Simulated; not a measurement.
# Ag8Rb2Hf2, PBE: a self-consistent calculation at fixed positions

Program: an electronic-structure code (development build), plane waves with its own PAW datasets. The cell is a known structure type with other elements put in, then strained and with its atoms displaced. It was generated, and needn't be a real material.

## Input

Lengths are in Å, energies in eV and positions fractional. Keys for the starting density, mixing and convergence are left out.

```yaml
crystal:
  lattice:
    - [7.998026, -0.03958, 0.089933]
    - [-0.01855, 3.827578, 0.011906]
    - [-3.437327, 0.046072, 8.951655]
  atoms:
    - { symbol: Ag, position: [0.102821, 0.762893, 0.864176] }
    - { symbol: Ag, position: [0.898965, 0.256829, 0.143901] }
    - { symbol: Rb, position: [0.743436, 0.245142, 0.712062] }
    - { symbol: Rb, position: [0.255146, 0.753042, 0.286959] }
    - { symbol: Ag, position: [0.459597, 0.227518, 0.131055] }
    - { symbol: Ag, position: [0.556058, 0.762275, 0.868345] }
    - { symbol: Hf, position: [0.701273, 0.75939, 0.157315] }
    - { symbol: Hf, position: [0.302902, 0.251024, 0.834931] }
    - { symbol: Ag, position: [0.734413, 0.715552, 0.433019] }
    - { symbol: Ag, position: [0.261046, 0.256445, 0.56097] }
    - { symbol: Ag, position: [0.076176, 0.753787, 0.597378] }
    - { symbol: Ag, position: [0.921719, 0.255194, 0.397079] }
kpoints:
  mp_grid: { grid: [3, 5, 2], shift: [0.5, 0.5, 0.5] }
magnetization:
  spin_polarized: false
scf:
  occupations: { method: fermi_dirac }
  lower_state_search: "off"
hamiltonian:
  pseudopotentials: { kind: paw }
  xc: pbe
basis:
  ecutwfc: 420
```

## Result

- Free energy: -98693.2406 eV per cell, -8224.4367 eV per atom (its zero depends on the PAW datasets)
- Energy extrapolated to zero smearing: -98693.1345 eV per cell
- Valence electrons: 222
- k-points at the start of the run: 15
- Spin: not polarised

Electrons near each atom are the smooth valence density's integral over a sphere (radii in Å: Ag 1.40, Rb 1.40, Hf 1.40). The spheres may overlap, only waves up to 11 Å⁻¹ are summed, and the values aren't ionic charges.

| Atom | Electrons |
|---|---|
| Ag 1 | 18.28 |
| Ag 2 | 18.40 |
| Rb 3 | 7.53 |
| Rb 4 | 7.52 |
| Ag 5 | 18.24 |
| Ag 6 | 18.24 |
| Hf 7 | 24.22 |
| Hf 8 | 24.12 |
| Ag 9 | 18.32 |
| Ag 10 | 18.34 |
| Ag 11 | 18.45 |
| Ag 12 | 18.52 |

Long-wave Fourier components of the smooth valence density, as its integral over the cell times exp(-iG·r), in electrons:

| h k l | d, Å | Re | Im |
|---|---|---|---|
| 0 0 1 | 8.990 | 7.44 | -1.05 |
| 1 0 0 | 7.499 | 7.29 | 1.86 |
| 1 0 -1 | 7.100 | -90.4 | 2.98 |
| 1 0 1 | 4.970 | 19.9 | 0.74 |
| 1 0 -2 | 4.631 | -3.72 | -0.91 |
| 0 0 2 | 4.495 | -6.38 | 0.46 |
| 2 0 -1 | 3.988 | -6.47 | -0.43 |
| 0 1 0 | 3.827 | 1.22 | -0.26 |
| 2 0 0 | 3.749 | -22.2 | -2.30 |
| 2 0 -2 | 3.550 | 1.77 | -2.19 |
| 0 1 1 | 3.530 | 0.81 | 2.73 |
| 0 1 -1 | 3.513 | 11.8 | 0.38 |
| 1 -1 0 | 3.419 | 29.2 | -3.10 |
| 1 1 0 | 3.400 | -34.1 | -2.22 |

This state isn't known to be the ground state.
